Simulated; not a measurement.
# Sr2H2I2BaAg2S2, PBEsol: a self-consistent calculation at fixed positions

Program: an electronic-structure code (development build), plane waves with its own PAW datasets. The cell is a stack of two films. It was generated, and needn't be a real material.

## Input

Lengths are in Å, energies in eV and positions fractional. Keys for the starting density, mixing and convergence are left out.

```yaml
crystal:
  lattice:
    - [4.435473, -0.02377, 0.026136]
    - [-0.042464, 7.517403, -0.101181]
    - [0.052083, -0.112865, 8.190687]
  atoms:
    - { symbol: Sr, position: [0.851624, 0.630073, 0.152089] }
    - { symbol: Sr, position: [0.371313, 0.203561, 0.401838] }
    - { symbol: H, position: [0.351954, 0.40849, 0.120115] }
    - { symbol: H, position: [0.854154, 0.400068, 0.415904] }
    - { symbol: I, position: [0.866839, 0.140088, 0.120874] }
    - { symbol: I, position: [0.322675, 0.731249, 0.409124] }
    - { symbol: Ba, position: [0.968436, 0.214936, 0.741042] }
    - { symbol: Ag, position: [0.48711, 0.86763, 0.877297] }
    - { symbol: Ag, position: [0.506839, 0.60645, 0.620539] }
    - { symbol: S, position: [0.467769, 0.462632, 0.889911] }
    - { symbol: S, position: [0.48439, 0.958953, 0.650139] }
kpoints:
  mp_grid: { grid: [4, 3, 3], shift: [0.0, 0.5, 0.0] }
magnetization:
  spin_polarized: false
scf:
  occupations: { method: fermi_dirac }
  lower_state_search: "off"
hamiltonian:
  pseudopotentials: { kind: paw }
  xc: pbesol
basis:
  ecutwfc: 420
```

## Result

- Free energy: -44560.3361 eV per cell, -4050.9396 eV per atom (its zero depends on the PAW datasets)
- Energy extrapolated to zero smearing: -44560.3113 eV per cell
- Valence electrons: 116
- k-points at the start of the run: 19
- Spin: not polarised

Electrons near each atom are the smooth valence density's integral over a sphere (radii in Å: Sr 1.40, H 0.66, I 1.40, Ba 1.40, Ag 1.40, S 1.32). The spheres may overlap, only waves up to 11 Å⁻¹ are summed, and the values aren't ionic charges.

| Atom | Electrons |
|---|---|
| Sr 1 | 8.02 |
| Sr 2 | 8.06 |
| H 3 | 0.57 |
| H 4 | 0.58 |
| I 5 | 15.13 |
| I 6 | 15.56 |
| Ba 7 | 7.44 |
| Ag 8 | 18.37 |
| Ag 9 | 18.51 |
| S 10 | 5.25 |
| S 11 | 5.90 |

Long-wave Fourier components of the smooth valence density, as its integral over the cell times exp(-iG·r), in electrons:

| h k l | d, Å | Re | Im |
|---|---|---|---|
| 0 0 1 | 8.188 | -3.68 | 8.37 |
| 0 1 0 | 7.515 | 2.75 | 16.5 |
| 0 1 -1 | 5.613 | 24.0 | -10.5 |
| 0 1 1 | 5.463 | 5.13 | -11.0 |
| 1 0 0 | 4.435 | -31.3 | -2.22 |
| 0 0 2 | 4.094 | 1.59 | -1.68 |
| 1 0 1 | 3.920 | 16.1 | -4.60 |
| 1 0 -1 | 3.880 | 12.5 | 43.0 |
| 1 -1 0 | 3.838 | -6.78 | 31.6 |
| 1 1 0 | 3.802 | 16.4 | -27.6 |
| 0 2 0 | 3.757 | -14.3 | -20.3 |
| 0 1 -2 | 3.637 | 9.50 | -4.65 |
| 0 1 2 | 3.555 | -12.9 | 16.1 |
| 1 -1 1 | 3.508 | -17.2 | 8.48 |

This state isn't known to be the ground state.
